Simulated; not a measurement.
# F6AsK, revPBE: a self-consistent calculation at fixed positions

Program: an electronic-structure code (development build), plane waves with its own PAW datasets. The cell matches entry 2310854 of the Crystallography Open Database, at 0.962 times its volume per atom.

## Input

Lengths are in Å, energies in eV and positions fractional. Keys for the starting density, mixing and convergence are left out.

```yaml
crystal:
  lattice:
    - [3.62925705, 2.09535294, 2.38100391]
    - [-3.62925705, 2.09535294, 2.38100391]
    - [0.0, -4.19070588, 2.38100391]
  atoms:
    - { symbol: F, position: [0.269, 0.269, 0.918] }
    - { symbol: F, position: [0.918, 0.269, 0.269] }
    - { symbol: F, position: [0.269, 0.918, 0.269] }
    - { symbol: F, position: [0.731, 0.731, 0.082] }
    - { symbol: F, position: [0.082, 0.731, 0.731] }
    - { symbol: F, position: [0.731, 0.082, 0.731] }
    - { symbol: As, position: [0.0, 0.0, 0.0] }
    - { symbol: K, position: [0.5, 0.5, 0.5] }
kpoints:
  mp_grid: { grid: [4, 4, 4], shift: [0.5, 0.5, 0.5] }
magnetization:
  spin_polarized: false
scf:
  occupations: { method: fermi_dirac }
  lower_state_search: "off"
hamiltonian:
  pseudopotentials: { kind: paw }
  xc: revpbe
basis:
  ecutwfc: 420
```

## Result

- Free energy: -11262.5019 eV per cell, -1407.8127 eV per atom (its zero depends on the PAW datasets)
- Energy extrapolated to zero smearing: -11262.5019 eV per cell
- Valence electrons: 66
- k-points at the start of the run: 10
- Spin: not polarised

Electrons near each atom are the smooth valence density's integral over a sphere (radii in Å: F 0.96, As 1.40, K 1.40). The spheres may overlap, only waves up to 11 Å⁻¹ are summed, and the values aren't ionic charges.

| Atom | Electrons |
|---|---|
| F 1 | 6.71 |
| F 2 | 6.71 |
| F 3 | 6.71 |
| F 4 | 6.71 |
| F 5 | 6.71 |
| F 6 | 6.71 |
| As 7 | 15.83 |
| K 8 | 7.85 |

Long-wave Fourier components of the smooth valence density, as its integral over the cell times exp(-iG·r), in electrons:

| h k l | d, Å | Re | Im |
|---|---|---|---|
| 0 0 1 | 4.719 | 13.3 | 0.00 |
| 0 1 0 | 4.719 | 13.3 | 0.00 |
| 1 0 0 | 4.719 | 13.3 | 0.00 |
| 1 -1 0 | 3.629 | 14.4 | 0.00 |
| 0 1 -1 | 3.629 | 14.4 | 0.00 |
| 1 0 -1 | 3.629 | 14.4 | 0.00 |
| 0 1 1 | 3.105 | 12.8 | 0.00 |
| 1 0 1 | 3.105 | 12.8 | 0.00 |
| 1 1 0 | 3.105 | 12.8 | 0.00 |
| 1 1 -1 | 2.877 | 15.3 | 0.00 |
| 1 -1 1 | 2.877 | 15.3 | 0.00 |
| 1 -1 -1 | 2.877 | 15.3 | 0.00 |
| 1 1 1 | 2.381 | -22.7 | 0.00 |
| 0 0 2 | 2.360 | -1.23 | 0.00 |

This state isn't known to be the ground state.
